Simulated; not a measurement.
# O8Mo2Cu2, r2SCAN: a self-consistent calculation at fixed positions

Program: an electronic-structure code (development build), plane waves with its own PAW datasets. The cell is strained, with displaced atoms. It was generated, and needn't be a real material.

## Input

Lengths are in Å, energies in eV and positions fractional. Keys for the starting density, mixing and convergence are left out.

```yaml
crystal:
  lattice:
    - [4.815237, -0.01653, 0.031012]
    - [-0.237608, 4.929507, -0.010449]
    - [-0.896467, 0.058136, 5.835665]
  atoms:
    - { symbol: O, position: [0.763542, 0.570587, 0.354318] }
    - { symbol: O, position: [0.214185, 0.429482, 0.622304] }
    - { symbol: Mo, position: [0.04253, 0.25202, 0.329675], spin: 2.0 }
    - { symbol: Mo, position: [0.963974, 0.727158, 0.664183], spin: -2.0 }
    - { symbol: O, position: [0.227926, 0.95307, 0.422174] }
    - { symbol: O, position: [0.764102, 0.041072, 0.598327] }
    - { symbol: Cu, position: [0.498578, 0.261256, 0.844862], spin: 1.0 }
    - { symbol: Cu, position: [0.49825, 0.748312, 0.144827], spin: -1.0 }
    - { symbol: O, position: [0.251804, 0.417567, 0.14322] }
    - { symbol: O, position: [0.746134, 0.555526, 0.874996] }
    - { symbol: O, position: [0.73278, 0.102783, 0.119883] }
    - { symbol: O, position: [0.268802, 0.909998, 0.874862] }
kpoints:
  mp_grid: { grid: [4, 4, 3], shift: [0.5, 0.0, 0.0] }
magnetization:
  spin_polarized: true
scf:
  occupations: { method: fermi_dirac }
hamiltonian:
  pseudopotentials: { kind: paw }
  xc: r2scan
basis:
  ecutwfc: 500
```

## Result

- Free energy: -27744.1203 eV per cell, -2312.0100 eV per atom (its zero depends on the PAW datasets)
- Energy extrapolated to zero smearing: -27744.1177 eV per cell
- Valence electrons: 114
- k-points at the start of the run: 24
- Spin: collinear
- Total spin moment of the cell: about 0.0 μB

Electrons near each atom are the smooth valence density's integral over a sphere (radii in Å: O 0.95, Mo 1.40, Cu 1.40). The spheres may overlap, only waves up to 11 Å⁻¹ are summed, and the values aren't ionic charges. The spin moments are the program's own, from other spheres that don't overlap.

| Atom | Electrons | Spin moment, μB |
|---|---|---|
| O 1 | 5.71 | -0.04 |
| O 2 | 5.78 | 0.03 |
| Mo 3 | 13.62 | -0.01 |
| Mo 4 | 13.12 | 0.01 |
| O 5 | 5.72 | -0.01 |
| O 6 | 5.65 | -0.01 |
| Cu 7 | 18.95 | 0.62 |
| Cu 8 | 18.83 | -0.63 |
| O 9 | 5.76 | -0.03 |
| O 10 | 5.71 | 0.04 |
| O 11 | 5.70 | 0.00 |
| O 12 | 5.68 | 0.01 |

Long-wave Fourier components of the smooth valence density, as the integral over the cell of the density times exp(-iG·r), in electrons:

| h k l | d, Å | Re | Im |
|---|---|---|---|
| 0 0 1 | 5.841 | 7.61 | 0.22 |
| 0 1 0 | 4.928 | -3.22 | -1.05 |
| 1 0 0 | 4.758 | -11.7 | -0.52 |
| 1 0 -1 | 3.983 | -28.3 | 1.70 |
| 0 1 1 | 3.781 | 4.95 | -0.50 |
| 0 1 -1 | 3.753 | -9.50 | 0.39 |
| 1 -1 0 | 3.512 | 3.15 | -0.56 |
| 1 0 1 | 3.452 | -30.8 | 0.81 |
| 1 1 0 | 3.341 | -5.05 | -1.06 |
| 1 -1 -1 | 3.171 | -39.5 | 1.67 |
| 1 1 -1 | 3.029 | 38.2 | -1.92 |
| 0 0 2 | 2.921 | -14.0 | -1.34 |
| 1 -1 1 | 2.871 | 31.9 | -1.06 |
| 1 1 1 | 2.786 | -28.1 | -1.11 |

This state isn't known to be the ground state.
